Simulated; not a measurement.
# Rb2Hg2F6, r2SCAN: a self-consistent calculation at fixed positions

Program: an electronic-structure code (development build), plane waves with its own PAW datasets. The cell is a slab in vacuum. It was generated, and needn't be a real material.

## Input

Lengths are in Å, energies in eV and positions fractional. Keys for the starting density, mixing and convergence are left out.

```yaml
crystal:
  lattice:
    - [4.400932, 0.0, 0.0]
    - [0.031485, -4.384612, 0.0]
    - [0.0, 0.0, 23.83368663]
  atoms:
    - { symbol: Rb, position: [0.98107, 0.003271, 0.36131647] }
    - { symbol: Rb, position: [0.998752, 0.984657, 0.5445949] }
    - { symbol: Hg, position: [0.499024, 0.504287, 0.45047468] }
    - { symbol: Hg, position: [0.512292, 0.484355, 0.63401867] }
    - { symbol: F, position: [0.490045, 0.505858, 0.35663807] }
    - { symbol: F, position: [0.463553, 0.513727, 0.54436997] }
    - { symbol: F, position: [0.478174, 0.989426, 0.44851275] }
    - { symbol: F, position: [0.518089, 0.000209, 0.64336193] }
    - { symbol: F, position: [0.002187, 0.501031, 0.44593094] }
    - { symbol: F, position: [0.978161, 0.496011, 0.63810127] }
kpoints:
  mp_grid: { grid: [4, 4, 1], shift: [0.0, 0.5, 0.0] }
magnetization:
  spin_polarized: false
scf:
  occupations: { method: fermi_dirac }
  lower_state_search: "off"
hamiltonian:
  pseudopotentials: { kind: paw }
  xc: r2scan
efield:
  axis: 3
  dipole_correction: true
basis:
  ecutwfc: 500
```

## Result

- Free energy: -39073.0510 eV per cell, -3907.3051 eV per atom (its zero depends on the PAW datasets)
- Energy extrapolated to zero smearing: -39073.0509 eV per cell
- Valence electrons: 100
- k-points at the start of the run: 8
- Spin: not polarised

Electrons near each atom are the smooth valence density's integral over a sphere (radii in Å: Rb 1.40, Hg 1.40, F 0.96). The spheres may overlap, only waves up to 11 Å⁻¹ are summed, and the values aren't ionic charges.

| Atom | Electrons |
|---|---|
| Rb 1 | 7.45 |
| Rb 2 | 7.45 |
| Hg 3 | 18.58 |
| Hg 4 | 18.55 |
| F 5 | 6.69 |
| F 6 | 6.73 |
| F 7 | 6.73 |
| F 8 | 6.70 |
| F 9 | 6.73 |
| F 10 | 6.72 |

Long-wave Fourier components of the smooth valence density, as its integral over the cell times exp(-iG·r), in electrons:

| h k l | d, Å | Re | Im |
|---|---|---|---|
| 0 0 1 | 23.834 | -79.4 | 7.11 |
| 0 0 2 | 11.917 | 31.7 | -5.98 |
| 0 0 3 | 7.945 | 11.9 | -5.32 |
| 0 0 4 | 5.958 | -27.2 | 20.7 |
| 0 0 5 | 4.767 | 13.7 | -30.6 |
| 1 0 0 | 4.401 | -31.9 | 0.64 |
| 0 1 0 | 4.385 | -32.1 | 0.43 |
| 1 0 1 | 4.328 | 23.6 | -6.15 |
| 1 0 -1 | 4.328 | 27.2 | 6.83 |
| 0 1 1 | 4.312 | 27.1 | -6.87 |
| 0 1 -1 | 4.312 | 24.5 | 5.16 |
| 1 0 2 | 4.128 | -7.88 | 3.43 |
| 1 0 -2 | 4.128 | -12.5 | -8.35 |
| 0 1 2 | 4.115 | -12.6 | 7.51 |

This state isn't known to be the ground state.
